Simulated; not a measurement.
# Tl2C8K2, PBE: a self-consistent calculation at fixed positions

Program: an electronic-structure code (development build), plane waves with its own PAW datasets. The cell is a known structure type with other elements put in, at an estimated volume. It was generated, and needn't be a real material.

## Input

Lengths are in Å, energies in eV and positions fractional. Keys for the starting density, mixing and convergence are left out.

```yaml
crystal:
  lattice:
    - [0.0, 5.620059, 0.0]
    - [5.620059, 0.0, 0.0]
    - [2.81003, 2.81003, -6.249177]
  atoms:
    - { symbol: Tl, position: [0.375, 0.125, 0.75] }
    - { symbol: Tl, position: [0.625, 0.875, 0.25] }
    - { symbol: C, position: [0.7084, 0.3717, 0.5796] }
    - { symbol: C, position: [0.8717, 0.712, 0.0796] }
    - { symbol: C, position: [0.212, 0.0487, 0.5796] }
    - { symbol: C, position: [0.5487, 0.2084, 0.0796] }
    - { symbol: C, position: [0.2916, 0.6283, 0.4204] }
    - { symbol: C, position: [0.1283, 0.288, 0.9204] }
    - { symbol: C, position: [0.788, 0.9513, 0.4204] }
    - { symbol: C, position: [0.4513, 0.7916, 0.9204] }
    - { symbol: K, position: [0.875, 0.625, 0.75] }
    - { symbol: K, position: [0.125, 0.375, 0.25] }
kpoints:
  mp_grid: { grid: [4, 4, 3], shift: [0.5, 0.5, 0.5] }
magnetization:
  spin_polarized: false
scf:
  occupations: { method: gaussian, width: 0.1125 }
  lower_state_search: "off"
hamiltonian:
  pseudopotentials: { kind: paw }
  xc: pbe
basis:
  ecutwfc: 420
```

## Result

- Free energy: -27921.5579 eV per cell, -2326.7965 eV per atom (its zero depends on the PAW datasets)
- Energy extrapolated to zero smearing: -27921.5158 eV per cell
- Valence electrons: 76
- k-points at the start of the run: 24
- Spin: not polarised

Electrons near each atom are the smooth valence density's integral over a sphere (radii in Å: Tl 1.40, C 1.06, K 1.40). The spheres may overlap, only waves up to 11 Å⁻¹ are summed, and the values aren't ionic charges.

| Atom | Electrons |
|---|---|
| Tl 1 | 12.23 |
| Tl 2 | 12.23 |
| C 3 | 3.32 |
| C 4 | 3.32 |
| C 5 | 3.32 |
| C 6 | 3.32 |
| C 7 | 3.32 |
| C 8 | 3.32 |
| C 9 | 3.32 |
| C 10 | 3.32 |
| K 11 | 8.07 |
| K 12 | 8.07 |

Long-wave Fourier components of the smooth valence density, as its integral over the cell times exp(-iG·r), in electrons:

| h k l | d, Å | Re | Im |
|---|---|---|---|
| 0 1 1 | 5.126 | 5.89 | 0.00 |
| 1 0 1 | 5.126 | 5.89 | 0.00 |
| 0 1 0 | 5.126 | 5.89 | 0.00 |
| 1 0 0 | 5.126 | -5.89 | 0.00 |
| 1 1 0 | 3.353 | -26.4 | 0.00 |
| 1 1 2 | 3.353 | 26.4 | 0.00 |
| 1 -1 1 | 3.353 | 26.4 | 0.00 |
| 1 -1 -1 | 3.353 | -26.4 | 0.00 |
| 0 1 -1 | 3.347 | -6.36 | 0.00 |
| 1 0 -1 | 3.347 | -6.36 | 0.00 |
| 0 1 2 | 3.347 | -6.36 | 0.00 |
| 1 0 2 | 3.347 | 6.36 | 0.00 |
| 0 0 2 | 3.125 | -14.5 | 0.00 |
| 0 2 1 | 2.810 | 10.4 | 0.00 |

This state isn't known to be the ground state.
